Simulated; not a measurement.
# P3InCa, PBE: a self-consistent calculation at fixed positions

Program: an electronic-structure code (development build), plane waves with its own PAW datasets. The cell is a known structure type with other elements put in, then strained and with its atoms displaced. It was generated, and needn't be a real material.

## Input

Lengths are in Å, energies in eV and positions fractional. Keys for the starting density, mixing and convergence are left out.

```yaml
crystal:
  lattice:
    - [4.785894, 0.123004, 0.040177]
    - [0.123004, 4.910833, -0.081433]
    - [0.040177, -0.081433, 4.835527]
  atoms:
    - { symbol: P, position: [0.519002, 0.487874, 0.004533] }
    - { symbol: P, position: [0.990128, 0.537214, 0.465787] }
    - { symbol: P, position: [0.466872, 0.030734, 0.536909] }
    - { symbol: In, position: [0.562445, 0.537396, 0.515603] }
    - { symbol: Ca, position: [0.955629, 0.029084, 0.053031] }
kpoints:
  mp_grid: { grid: [4, 4, 4], shift: [0.0, 0.0, 0.5] }
magnetization:
  spin_polarized: false
scf:
  occupations: { method: fermi_dirac, width: 0.0108 }
  lower_state_search: "off"
hamiltonian:
  pseudopotentials: { kind: paw }
  xc: pbe
basis:
  ecutwfc: 420
```

## Result

- Free energy: -9678.1861 eV per cell, -1935.6372 eV per atom (its zero depends on the PAW datasets)
- Energy extrapolated to zero smearing: -9678.1851 eV per cell
- Valence electrons: 38
- k-points at the start of the run: 32
- Spin: not polarised

Electrons near each atom are the smooth valence density's integral over a sphere (radii in Å: P 1.39, In 1.40, Ca 1.40). The spheres may overlap, only waves up to 11 Å⁻¹ are summed, and the values aren't ionic charges.

| Atom | Electrons |
|---|---|
| P 1 | 4.40 |
| P 2 | 4.69 |
| P 3 | 4.32 |
| In 4 | 12.17 |
| Ca 5 | 8.30 |

Long-wave Fourier components of the smooth valence density, as its integral over the cell times exp(-iG·r), in electrons:

| h k l | d, Å | Re | Im |
|---|---|---|---|
| 0 1 0 | 4.904 | -5.95 | 0.86 |
| 0 0 1 | 4.833 | -6.26 | -1.55 |
| 1 0 0 | 4.781 | -5.44 | 5.87 |
| 1 1 0 | 3.514 | 10.7 | -4.15 |
| 0 1 -1 | 3.502 | 12.0 | -1.61 |
| 1 0 1 | 3.430 | 11.3 | -4.67 |
| 0 1 1 | 3.385 | 11.0 | -4.98 |
| 1 0 -1 | 3.369 | 10.4 | 2.61 |
| 1 -1 0 | 3.339 | 11.4 | -0.55 |
| 1 1 -1 | 2.857 | 3.13 | 5.66 |
| 1 1 1 | 2.827 | 4.38 | 3.16 |
| 1 -1 1 | 2.794 | 2.49 | 3.14 |
| 1 -1 -1 | 2.702 | 0.43 | 4.74 |
| 0 2 0 | 2.452 | 12.5 | -5.13 |

This state isn't known to be the ground state.
